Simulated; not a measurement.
# Cl4Fe2, LDA with spin-orbit coupling: a self-consistent calculation at fixed positions

Program: an electronic-structure code (development build), plane waves with its own PAW datasets. The cell is a known structure type with other elements put in, at an estimated volume. It was generated, and needn't be a real material.

## Input

Lengths are in Å, energies in eV and positions fractional. Keys for the starting density, mixing and convergence are left out.

```yaml
crystal:
  lattice:
    - [1.626553, 0.939092, 6.2138]
    - [0.0, -1.878184, 6.2138]
    - [4.879661, -2.817276, 0.0]
  atoms:
    - { symbol: Cl, position: [0.1315, 0.1315, 0.2895] }
    - { symbol: Cl, position: [0.6315, 0.6315, 0.7895] }
    - { symbol: Fe, position: [0.0, 0.0, 0.0], spin: 4, spin_axis: [0.25057, 0.14467, 0.95723] }
    - { symbol: Fe, position: [0.5, 0.5, 0.5], spin: 4, spin_axis: [0.25057, 0.14467, 0.95723] }
    - { symbol: Cl, position: [0.369, 0.369, 0.877] }
    - { symbol: Cl, position: [0.869, 0.869, 0.377] }
kpoints:
  mp_grid: { grid: [6, 6, 3], shift: [0.5, 0.5, 0.5] }
magnetization:
  noncollinear: true
  spin_orbit: true
scf:
  occupations: { method: fermi_dirac, width: 0.0265 }
hamiltonian:
  pseudopotentials: { kind: paw_fr }
  xc: lda
basis:
  ecutwfc: 420
```

## Result

- Free energy: -13019.7429 eV per cell, -2169.9572 eV per atom (its zero depends on the PAW datasets)
- Energy extrapolated to zero smearing: -13019.7429 eV per cell
- Valence electrons: 60
- k-points at the start of the run: 108
- Spin: spinor wavefunctions
- Total spin moment of the cell: about (0.0, 0.0, 8.0) μB

Electrons near each atom are the smooth valence density's integral over a sphere (radii in Å: Cl 1.28, Fe 1.40). The spheres may overlap, only waves up to 11 Å⁻¹ are summed, and the values aren't ionic charges. The spin moments are the program's own, under a smooth weight round each atom that overlaps its neighbours', so an atom can show some of a neighbour's spin and they needn't add up to the total.

| Atom | Electrons | Spin moment (x, y, z), μB |
|---|---|---|
| Cl 1 | 6.20 | 0.00, 0.00, 0.24 |
| Cl 2 | 6.20 | 0.00, 0.00, 0.24 |
| Fe 3 | 15.22 | 0.01, 0.01, 3.27 |
| Fe 4 | 15.22 | 0.01, 0.01, 3.27 |
| Cl 5 | 6.19 | 0.00, 0.00, 0.24 |
| Cl 6 | 6.19 | 0.00, 0.00, 0.24 |

Long-wave Fourier components of the smooth valence density, as the integral over the cell of the density times exp(-iG·r), in electrons:

| h k l | d, Å | Re | Im |
|---|---|---|---|
| 1 1 0 | 6.214 | 27.1 | 0.00 |
| 2 2 0 | 3.107 | 8.62 | 0.09 |
| 0 1 1 | 2.786 | 16.4 | -9.15 |
| 0 0 2 | 2.786 | 16.4 | 9.15 |
| 1 0 1 | 2.786 | 16.4 | -9.15 |
| 1 0 -1 | 2.697 | 18.6 | 4.67 |
| 1 1 2 | 2.697 | 18.6 | 4.67 |
| 0 1 -1 | 2.697 | 18.6 | 4.67 |
| 1 2 1 | 2.411 | 22.4 | 4.66 |
| 1 1 -2 | 2.411 | 22.4 | 4.66 |
| 2 1 1 | 2.411 | 22.4 | 4.66 |
| 2 1 -1 | 2.248 | 22.2 | -6.28 |
| 2 2 2 | 2.248 | 22.2 | -6.28 |
| 1 2 -1 | 2.248 | 22.2 | -6.28 |

This state isn't known to be the ground state.
